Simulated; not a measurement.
# Pr3O, PBE +U: a self-consistent calculation at fixed positions

Program: an electronic-structure code (development build), plane waves with its own PAW datasets. The cell is a crystal's, with a point defect. It was generated, and needn't be a real material.

## Input

Lengths are in Å, energies in eV and positions fractional. Keys for the starting density, mixing and convergence are left out.

```yaml
crystal:
  lattice:
    - [5.103491, -0.031739, 0.009381]
    - [-0.031739, 5.088698, 0.043903]
    - [0.009381, 0.043903, 4.905453]
  atoms:
    - { symbol: Pr, position: [0.987275, 0.496134, 0.47879], spin: 2.0 }
    - { symbol: Pr, position: [0.510937, 0.016106, 0.515046], spin: 2.0 }
    - { symbol: Pr, position: [0.502305, 0.506059, 0.002404], spin: 2.0 }
    - { symbol: O, position: [0.512847, 0.503494, 0.485625] }
kpoints:
  mp_grid: { grid: [4, 4, 4], shift: [0.5, 0.5, 0.0] }
magnetization:
  spin_polarized: true
scf:
  occupations: { method: fermi_dirac }
hamiltonian:
  pseudopotentials: { kind: paw }
  xc: pbe
  hubbard:
    sites: [{ species: Pr, l: f, u_eff: 6.73 }]
    projectors: all-electron-ortho-atomic
basis:
  ecutwfc: 420
```

## Result

- Free energy: -21369.7473 eV per cell, -5342.4368 eV per atom (its zero depends on the PAW datasets)
- Energy extrapolated to zero smearing: -21369.6617 eV per cell
- Valence electrons: 45
- k-points at the start of the run: 32
- Spin: collinear
- Total spin moment of the cell: about 7.9 μB

Electrons near each atom are the smooth valence density's integral over a sphere (radii in Å: Pr 1.40, O 0.95). The spheres may overlap, only waves up to 11 Å⁻¹ are summed, and the values aren't ionic charges. The spin moments are the program's own, from other spheres that don't overlap.

| Atom | Electrons | Spin moment, μB |
|---|---|---|
| Pr 1 | 10.43 | 2.02 |
| Pr 2 | 10.43 | 2.05 |
| Pr 3 | 10.47 | 2.01 |
| O 4 | 5.68 | -0.01 |

Long-wave Fourier components of the smooth valence density, as its integral over the cell times exp(-iG·r), in electrons:

| h k l | d, Å | Re | Im |
|---|---|---|---|
| 1 0 0 | 5.103 | -14.6 | 1.98 |
| 0 1 0 | 5.088 | -14.6 | -0.71 |
| 0 0 1 | 4.905 | -14.1 | -0.98 |
| 1 -1 0 | 3.626 | -1.99 | -0.77 |
| 1 1 0 | 3.581 | -1.77 | -0.43 |
| 0 1 1 | 3.563 | -1.88 | 3.10 |
| 1 0 1 | 3.543 | -1.80 | -2.29 |
| 1 0 -1 | 3.529 | -1.91 | -0.33 |
| 0 1 -1 | 3.501 | -1.85 | -1.07 |
| 1 -1 -1 | 2.929 | 11.7 | 1.16 |
| 1 1 1 | 2.913 | 11.2 | -0.45 |
| 1 -1 1 | 2.902 | 11.4 | 0.59 |
| 1 1 -1 | 2.871 | 11.4 | 0.11 |
| 2 0 0 | 2.552 | 16.8 | -0.70 |

This state isn't known to be the ground state. An open f shell has many self-consistent states, and a run often ends in a higher one.
